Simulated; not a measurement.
# Cu4Bi3S8, a composed functional: a self-consistent calculation at fixed positions

Program: an electronic-structure code (development build), plane waves with its own PAW datasets. The cell is a crystal's, with a point defect. It was generated, and needn't be a real material.

## Input

Lengths are in Å, energies in eV and positions fractional. Keys for the starting density, mixing and convergence are left out.

```yaml
crystal:
  lattice:
    - [6.050414, -0.046867, -0.048777]
    - [-0.029883, 3.907671, -0.042095]
    - [-0.115685, -0.156578, 14.437092]
  atoms:
    - { symbol: Cu, position: [0.753533, 0.747368, 0.172665] }
    - { symbol: Cu, position: [0.751894, 0.255671, 0.669985] }
    - { symbol: Cu, position: [0.244824, 0.760771, 0.328537] }
    - { symbol: Cu, position: [0.251757, 0.244189, 0.826497] }
    - { symbol: Bi, position: [0.27338, 0.743057, 0.563078] }
    - { symbol: Bi, position: [0.725215, 0.245944, 0.435761] }
    - { symbol: Bi, position: [0.764281, 0.766552, 0.938703] }
    - { symbol: S, position: [0.63045, 0.257875, 0.099068] }
    - { symbol: S, position: [0.870796, 0.742135, 0.598926] }
    - { symbol: S, position: [0.13342, 0.259168, 0.404249] }
    - { symbol: S, position: [0.365527, 0.739633, 0.900583] }
    - { symbol: S, position: [0.128642, 0.732435, 0.177452] }
    - { symbol: S, position: [0.37277, 0.252066, 0.677797] }
    - { symbol: S, position: [0.627032, 0.755027, 0.324772] }
    - { symbol: S, position: [0.868211, 0.242092, 0.822395] }
kpoints:
  mp_grid: { grid: [3, 5, 2], shift: [0.5, 0.0, 0.0] }
magnetization:
  spin_polarized: false
scf:
  occupations: { method: gaussian, width: 0.0553 }
  lower_state_search: "off"
hamiltonian:
  pseudopotentials: { kind: paw }
  xc: { exchange: b88, correlation: pbe }
total_charge: -2
basis:
  ecutwfc: 420
```

## Result

- Free energy: -71088.7933 eV per cell, -4739.2529 eV per atom (its zero depends on the PAW datasets)
- Energy extrapolated to zero smearing: -71088.7893 eV per cell
- Valence electrons: 171
- k-points at the start of the run: 16
- Spin: not polarised

Electrons near each atom are the smooth valence density's integral over a sphere (radii in Å: Cu 1.40, Bi 1.40, S 1.32). The spheres may overlap, only waves up to 11 Å⁻¹ are summed, and the values aren't ionic charges.

| Atom | Electrons |
|---|---|
| Cu 1 | 18.72 |
| Cu 2 | 18.80 |
| Cu 3 | 18.77 |
| Cu 4 | 18.78 |
| Bi 5 | 12.85 |
| Bi 6 | 12.86 |
| Bi 7 | 12.79 |
| S 8 | 5.26 |
| S 9 | 5.47 |
| S 10 | 5.44 |
| S 11 | 5.44 |
| S 12 | 5.23 |
| S 13 | 5.48 |
| S 14 | 5.46 |
| S 15 | 5.47 |

Long-wave Fourier components of the smooth valence density, as its integral over the cell times exp(-iG·r), in electrons:

| h k l | d, Å | Re | Im |
|---|---|---|---|
| 0 0 1 | 14.433 | -13.8 | 5.40 |
| 0 0 2 | 7.217 | -18.3 | 8.82 |
| 1 0 0 | 6.049 | -1.70 | 12.0 |
| 1 0 -1 | 5.612 | -5.55 | 11.4 |
| 1 0 1 | 5.547 | 4.16 | 10.5 |
| 0 0 3 | 4.811 | -3.97 | 9.99 |
| 1 0 -2 | 4.674 | -36.8 | 7.87 |
| 1 0 2 | 4.599 | 32.6 | 8.21 |
| 0 1 0 | 3.907 | 0.69 | 9.66 |
| 1 0 -3 | 3.796 | -12.8 | 3.03 |
| 0 1 -1 | 3.792 | -48.6 | 9.26 |
| 0 1 1 | 3.750 | 50.1 | 8.72 |
| 1 0 3 | 3.736 | 2.60 | 5.47 |
| 0 0 4 | 3.608 | -38.3 | 9.08 |

This state isn't known to be the ground state.
